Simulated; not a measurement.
# ZrGe2Ni2, PBE: a self-consistent calculation at fixed positions

Program: an electronic-structure code (development build), plane waves with its own PAW datasets. The cell is a known structure type with other elements put in, then strained and with its atoms displaced. It was generated, and needn't be a real material.

## Input

Lengths are in Å, energies in eV and positions fractional. Keys for the starting density, mixing and convergence are left out.

```yaml
crystal:
  lattice:
    - [0.003126, 3.790378, 0.000413]
    - [3.762514, 0.003126, -0.020319]
    - [1.909045, 1.896219, -4.953946]
  atoms:
    - { symbol: Zr, position: [0.029257, 0.999923, 0.955641] }
    - { symbol: Ge, position: [0.350585, 0.401117, 0.232872] }
    - { symbol: Ge, position: [0.621457, 0.544517, 0.773538] }
    - { symbol: Ni, position: [0.816431, 0.229602, 0.506736] }
    - { symbol: Ni, position: [0.206953, 0.749733, 0.505775] }
kpoints:
  mp_grid: { grid: [5, 5, 4], shift: [0.0, 0.5, 0.5] }
magnetization:
  spin_polarized: false
scf:
  occupations: { method: fermi_dirac }
  lower_state_search: "off"
hamiltonian:
  pseudopotentials: { kind: paw }
  xc: pbe
basis:
  ecutwfc: 420
```

## Result

- Free energy: -24454.4370 eV per cell, -4890.8874 eV per atom (its zero depends on the PAW datasets)
- Energy extrapolated to zero smearing: -24454.3917 eV per cell
- Valence electrons: 76
- k-points at the start of the run: 50
- Spin: not polarised

Electrons near each atom are the smooth valence density's integral over a sphere (radii in Å: Zr 1.40, Ge 1.40, Ni 1.38). The spheres may overlap, only waves up to 11 Å⁻¹ are summed, and the values aren't ionic charges.

| Atom | Electrons |
|---|---|
| Zr 1 | 10.06 |
| Ge 2 | 13.79 |
| Ge 3 | 13.84 |
| Ni 4 | 18.44 |
| Ni 5 | 18.21 |

Long-wave Fourier components of the smooth valence density, as its integral over the cell times exp(-iG·r), in electrons:

| h k l | d, Å | Re | Im |
|---|---|---|---|
| 0 0 1 | 4.944 | -20.6 | 3.70 |
| 1 0 0 | 3.539 | 2.94 | -3.25 |
| 1 0 1 | 3.539 | -20.5 | 0.60 |
| 0 1 1 | 3.529 | -6.42 | 0.16 |
| 0 1 0 | 3.504 | -9.88 | -3.11 |
| 1 1 1 | 2.672 | -2.22 | 5.93 |
| 1 -1 0 | 2.668 | -1.83 | 0.95 |
| 0 1 2 | 2.492 | 18.3 | 4.14 |
| 1 0 -1 | 2.487 | 7.16 | -0.56 |
| 1 0 2 | 2.487 | 20.3 | 0.76 |
| 0 0 2 | 2.472 | 11.7 | 1.19 |
| 0 1 -1 | 2.466 | 8.02 | -0.38 |
| 1 1 2 | 2.358 | 26.3 | -0.53 |
| 1 -1 -1 | 2.356 | 20.9 | -3.76 |

This state isn't known to be the ground state.
